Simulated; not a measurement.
# W4C4, PBE: a self-consistent calculation at fixed positions

Program: an electronic-structure code (development build), plane waves with its own PAW datasets. The cell is strained, with displaced atoms. It was generated, and needn't be a real material.

## Input

Lengths are in Å, energies in eV and positions fractional. Keys for the starting density, mixing and convergence are left out.

```yaml
crystal:
  lattice:
    - [4.280204, 2.535628, -0.015757]
    - [-1.369187, 2.435953, -0.032127]
    - [2.840715, -0.013519, 5.441025]
  atoms:
    - { symbol: W, position: [0.011278, 0.995033, 0.000162] }
    - { symbol: W, position: [0.521196, 0.49056, 0.98681] }
    - { symbol: W, position: [0.260421, 0.75965, 0.506948] }
    - { symbol: W, position: [0.757779, 0.248148, 0.485548] }
    - { symbol: C, position: [0.182127, 0.130839, 0.262666] }
    - { symbol: C, position: [0.712306, 0.61307, 0.22842] }
    - { symbol: C, position: [0.453471, 0.932982, 0.777711] }
    - { symbol: C, position: [0.962706, 0.391015, 0.754561] }
kpoints:
  mp_grid: { grid: [4, 7, 4], shift: [0.0, 0.0, 0.0] }
magnetization:
  spin_polarized: false
scf:
  occupations: { method: fermi_dirac }
  lower_state_search: "off"
hamiltonian:
  pseudopotentials: { kind: paw }
  xc: pbe
basis:
  ecutwfc: 420
```

## Result

- Free energy: -42541.2797 eV per cell, -5317.6600 eV per atom (its zero depends on the PAW datasets)
- Energy extrapolated to zero smearing: -42541.2570 eV per cell
- Valence electrons: 72
- k-points at the start of the run: 58
- Spin: not polarised

Electrons near each atom are the smooth valence density's integral over a sphere (radii in Å: W 1.40, C 1.06). The spheres may overlap, only waves up to 11 Å⁻¹ are summed, and the values aren't ionic charges.

| Atom | Electrons |
|---|---|
| W 1 | 13.66 |
| W 2 | 13.63 |
| W 3 | 13.29 |
| W 4 | 13.34 |
| C 5 | 4.29 |
| C 6 | 4.39 |
| C 7 | 4.43 |
| C 8 | 4.35 |

Long-wave Fourier components of the smooth valence density, as its integral over the cell times exp(-iG·r), in electrons:

| h k l | d, Å | Re | Im |
|---|---|---|---|
| 0 0 1 | 5.432 | 0.91 | 0.38 |
| 1 0 0 | 4.532 | 0.53 | 0.68 |
| 1 0 1 | 4.512 | 1.25 | -0.24 |
| 1 0 -1 | 2.936 | -1.46 | 1.88 |
| 1 0 2 | 2.919 | -1.47 | -1.09 |
| 0 1 -1 | 2.720 | 0.04 | 0.35 |
| 0 0 2 | 2.716 | 17.5 | 2.37 |
| 0 1 0 | 2.690 | 0.61 | -0.86 |
| 2 0 1 | 2.487 | 18.7 | 3.41 |
| 1 1 0 | 2.459 | 18.4 | -7.59 |
| 1 -1 1 | 2.412 | 18.9 | -7.79 |
| 2 0 0 | 2.266 | 0.21 | -1.22 |
| 1 1 -1 | 2.260 | 0.36 | 0.62 |
| 2 0 2 | 2.256 | -0.59 | 0.62 |

This state isn't known to be the ground state.
